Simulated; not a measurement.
# Eu2Os3B5, PBE: a self-consistent calculation at fixed positions

Program: an electronic-structure code (development build), plane waves with its own PAW datasets. The cell is strained, with displaced atoms. It was generated, and needn't be a real material.

## Input

Lengths are in Å, energies in eV and positions fractional. Keys for the starting density, mixing and convergence are left out.

```yaml
crystal:
  lattice:
    - [-0.021028, 4.118155, 0.000306]
    - [0.722468, -2.062019, 5.258109]
    - [6.569524, -2.093324, 0.089722]
  atoms:
    - { symbol: Eu, position: [0.040268, 0.448827, 0.228959] }
    - { symbol: Eu, position: [0.367677, 0.563709, 0.761792] }
    - { symbol: Os, position: [0.858064, 0.863059, 0.402229] }
    - { symbol: Os, position: [0.610472, 0.137879, 0.595447] }
    - { symbol: B, position: [0.49061, 0.074036, 0.871727] }
    - { symbol: B, position: [0.531758, 0.947157, 0.112343] }
    - { symbol: Os, position: [0.003803, 0.996319, 0.012089] }
    - { symbol: B, position: [0.721213, 0.499706, 0.505684] }
    - { symbol: B, position: [0.34803, 0.964514, 0.309215] }
    - { symbol: B, position: [0.063456, 0.025272, 0.690979] }
kpoints:
  mp_grid: { grid: [5, 4, 3], shift: [0.0, 0.5, 0.0] }
magnetization:
  spin_polarized: false
scf:
  occupations: { method: fermi_dirac }
  lower_state_search: "off"
hamiltonian:
  pseudopotentials: { kind: paw }
  xc: pbe
basis:
  ecutwfc: 420
```

## Result

- Free energy: -52457.0155 eV per cell, -5245.7015 eV per atom (its zero depends on the PAW datasets)
- Energy extrapolated to zero smearing: -52456.1761 eV per cell
- Valence electrons: 97
- k-points at the start of the run: 30
- Spin: not polarised

Electrons near each atom are the smooth valence density's integral over a sphere (radii in Å: Eu 1.40, Os 1.40, B 1.15). The spheres may overlap, only waves up to 11 Å⁻¹ are summed, and the values aren't ionic charges.

| Atom | Electrons |
|---|---|
| Eu 1 | 14.78 |
| Eu 2 | 14.80 |
| Os 3 | 15.38 |
| Os 4 | 15.44 |
| B 5 | 3.46 |
| B 6 | 3.51 |
| Os 7 | 15.24 |
| B 8 | 3.38 |
| B 9 | 3.27 |
| B 10 | 3.19 |

Long-wave Fourier components of the smooth valence density, as its integral over the cell times exp(-iG·r), in electrons:

| h k l | d, Å | Re | Im |
|---|---|---|---|
| 0 0 1 | 6.487 | -6.84 | -0.88 |
| 0 1 0 | 5.248 | 11.2 | 1.13 |
| 0 1 1 | 4.411 | 3.92 | -0.70 |
| 0 1 -1 | 3.814 | -3.00 | 0.77 |
| 1 -1 -1 | 3.741 | 10.0 | 2.07 |
| 1 0 0 | 3.722 | 9.51 | 3.93 |
| 1 0 -1 | 3.633 | 4.57 | 10.8 |
| 1 -1 0 | 3.614 | 2.89 | 11.2 |
| 0 0 2 | 3.244 | -4.14 | -2.69 |
| 1 -1 -2 | 2.963 | 13.2 | -31.4 |
| 0 1 2 | 2.962 | 13.8 | -0.89 |
| 1 0 1 | 2.934 | 13.8 | -33.4 |
| 1 0 -2 | 2.808 | 4.73 | 9.98 |
| 1 -1 1 | 2.782 | 3.40 | 5.78 |

This state isn't known to be the ground state.
